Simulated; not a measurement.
# P2Ir2Ba, PBEsol +U with spin-orbit coupling: a self-consistent calculation at fixed positions

Program: an electronic-structure code (development build), plane waves with its own PAW datasets. The cell is strained, with displaced atoms. It was generated, and needn't be a real material.

## Input

Lengths are in Å, energies in eV and positions fractional. Keys for the starting density, mixing and convergence are left out.

```yaml
crystal:
  lattice:
    - [-0.134599, 4.000163, -0.00586]
    - [3.951735, -0.134599, -0.088137]
    - [2.048971, 1.942116, -6.23321]
  atoms:
    - { symbol: P, position: [0.355327, 0.36389, 0.329877] }
    - { symbol: P, position: [0.678822, 0.617526, 0.720211] }
    - { symbol: Ir, position: [0.721279, 0.260668, 0.475159], spin: 1, spin_axis: [0.29944, 0.28382, -0.91092] }
    - { symbol: Ir, position: [0.310413, 0.828631, 0.481761], spin: 1, spin_axis: [0.29944, 0.28382, -0.91092] }
    - { symbol: Ba, position: [0.958293, 0.975542, 0.01948] }
kpoints:
  mp_grid: { grid: [5, 5, 3], shift: [0.5, 0.5, 0.0] }
magnetization:
  noncollinear: true
  spin_orbit: true
scf:
  occupations: { method: methfessel_paxton, width: 0.025 }
hamiltonian:
  pseudopotentials: { kind: paw_fr }
  xc: pbesol
  hubbard:
    projectors: all-electron-ortho-atomic
    sites: [{ species: Ir, l: d, u_eff: 1.47 }]
basis:
  ecutwfc: 420
```

## Result

- Free energy: -31006.2431 eV per cell, -6201.2486 eV per atom (its zero depends on the PAW datasets)
- Energy extrapolated to zero smearing: -31006.2431 eV per cell
- Valence electrons: 54
- k-points at the start of the run: 75
- Spin: spinor wavefunctions, with every site's spin moment under 0.01 μB

Electrons near each atom are the smooth valence density's integral over a sphere (radii in Å: P 1.39, Ir 1.40, Ba 1.40). The spheres may overlap, only waves up to 11 Å⁻¹ are summed, and the values aren't ionic charges.

| Atom | Electrons |
|---|---|
| P 1 | 6.52 |
| P 2 | 4.67 |
| Ir 3 | 16.81 |
| Ir 4 | 16.78 |
| Ba 5 | 7.42 |

Eigenvalues of the Hubbard occupation matrices (spin and orbital together):

- Ir 3 5d: 0.73 0.73 0.78 0.78 0.83 0.83 0.87 0.87 0.90 0.90
- Ir 4 5d: 0.73 0.73 0.77 0.77 0.82 0.82 0.87 0.87 0.90 0.90

Long-wave Fourier components of the smooth valence density, as its integral over the cell times exp(-iG·r), in electrons:

| h k l | d, Å | Re | Im |
|---|---|---|---|
| 0 0 1 | 6.181 | -24.7 | -4.54 |
| 1 0 1 | 3.806 | 8.86 | 1.85 |
| 0 1 1 | 3.806 | -2.98 | 1.24 |
| 1 0 0 | 3.794 | -4.75 | 2.24 |
| 0 1 0 | 3.708 | 5.97 | -0.89 |
| 0 0 2 | 3.091 | 20.2 | 5.61 |
| 0 1 2 | 2.915 | 11.3 | -1.19 |
| 1 -1 0 | 2.905 | -12.6 | -3.78 |
| 1 0 2 | 2.875 | -0.22 | -2.27 |
| 1 0 -1 | 2.860 | 10.6 | 0.16 |
| 0 1 -1 | 2.786 | 2.06 | 2.84 |
| 1 1 1 | 2.715 | -9.77 | 4.01 |
| 1 -1 -1 | 2.660 | 18.7 | 1.53 |
| 1 -1 1 | 2.600 | 18.3 | 5.44 |

This state isn't known to be the ground state.
